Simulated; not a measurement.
# CeIr5, r2SCAN +U with spin-orbit coupling: a self-consistent calculation at fixed positions

Program: an electronic-structure code (development build), plane waves with its own PAW datasets. The cell is a known structure type with other elements put in, at an estimated volume. It was generated, and needn't be a real material.

## Input

Lengths are in Å, energies in eV and positions fractional. Keys for the starting density, mixing and convergence are left out.

```yaml
crystal:
  lattice:
    - [2.656752, 4.601625, 0.0]
    - [-2.656752, 4.601625, 0.0]
    - [0.0, 0.0, 4.439994]
  atoms:
    - { symbol: Ce, position: [0.0, 0.0, 0.0] }
    - { symbol: Ir, position: [0.5, 0.5, 0.5] }
    - { symbol: Ir, position: [0.5, 0.0, 0.5] }
    - { symbol: Ir, position: [0.0, 0.5, 0.5] }
    - { symbol: Ir, position: [0.3333, 0.3334, 0.0] }
    - { symbol: Ir, position: [0.6666, 0.6667, 0.0] }
kpoints:
  mp_grid: { grid: [4, 4, 4], shift: [0.0, 0.0, 0.0] }
magnetization:
  noncollinear: true
  spin_orbit: true
scf:
  occupations: { method: gaussian, width: 0.0469 }
hamiltonian:
  pseudopotentials: { kind: paw_fr }
  xc: r2scan
  hubbard:
    projectors: all-electron-ortho-atomic
    sites: [{ species: Ce, l: f, u_eff: 6.63 }]
basis:
  ecutwfc: 500
```

## Result

- Free energy: -66194.3902 eV per cell, -11032.3984 eV per atom (its zero depends on the PAW datasets)
- Energy extrapolated to zero smearing: -66194.3860 eV per cell
- Valence electrons: 97
- k-points at the start of the run: 36 (the crystal's symmetry wasn't imposed)
- Spin: spinor wavefunctions, with every site's spin moment under 0.01 μB

Electrons near each atom are the smooth valence density's integral over a sphere (radii in Å: Ce 1.40, Ir 1.40). The spheres may overlap, only waves up to 11 Å⁻¹ are summed, and the values aren't ionic charges.

| Atom | Electrons |
|---|---|
| Ce 1 | 9.17 |
| Ir 2 | 16.12 |
| Ir 3 | 16.12 |
| Ir 4 | 16.12 |
| Ir 5 | 16.07 |
| Ir 6 | 16.07 |

Eigenvalues of the Hubbard occupation matrices (spin and orbital together):

- Ce 1 4f: 0.01 0.01 0.01 0.01 0.01 0.01 0.01 0.01 0.02 0.02 0.02 0.02 0.28 0.28

Long-wave Fourier components of the smooth valence density, as the integral over the cell of the density times exp(-iG·r), in electrons:

| h k l | d, Å | Re | Im |
|---|---|---|---|
| 0 1 0 | 4.602 | -19.2 | 0.00 |
| 1 0 0 | 4.602 | -19.2 | 0.00 |
| 1 1 0 | 4.602 | -19.2 | 0.00 |
| 0 0 1 | 4.440 | -5.69 | 0.00 |
| 0 1 1 | 3.195 | 4.85 | 0.00 |
| 0 1 -1 | 3.195 | 4.85 | 0.00 |
| 1 0 1 | 3.195 | 4.85 | 0.00 |
| 1 0 -1 | 3.195 | 4.85 | 0.00 |
| 1 1 1 | 3.195 | 4.85 | 0.00 |
| 1 1 -1 | 3.195 | 4.85 | 0.00 |
| 1 -1 0 | 2.657 | 11.9 | 0.01 |
| 1 2 0 | 2.657 | 11.9 | -0.01 |
| 2 1 0 | 2.657 | 11.9 | 0.01 |
| 0 2 0 | 2.301 | 16.5 | 0.00 |

This state isn't known to be the ground state. An open f shell has many self-consistent states, and a run often ends in a higher one.
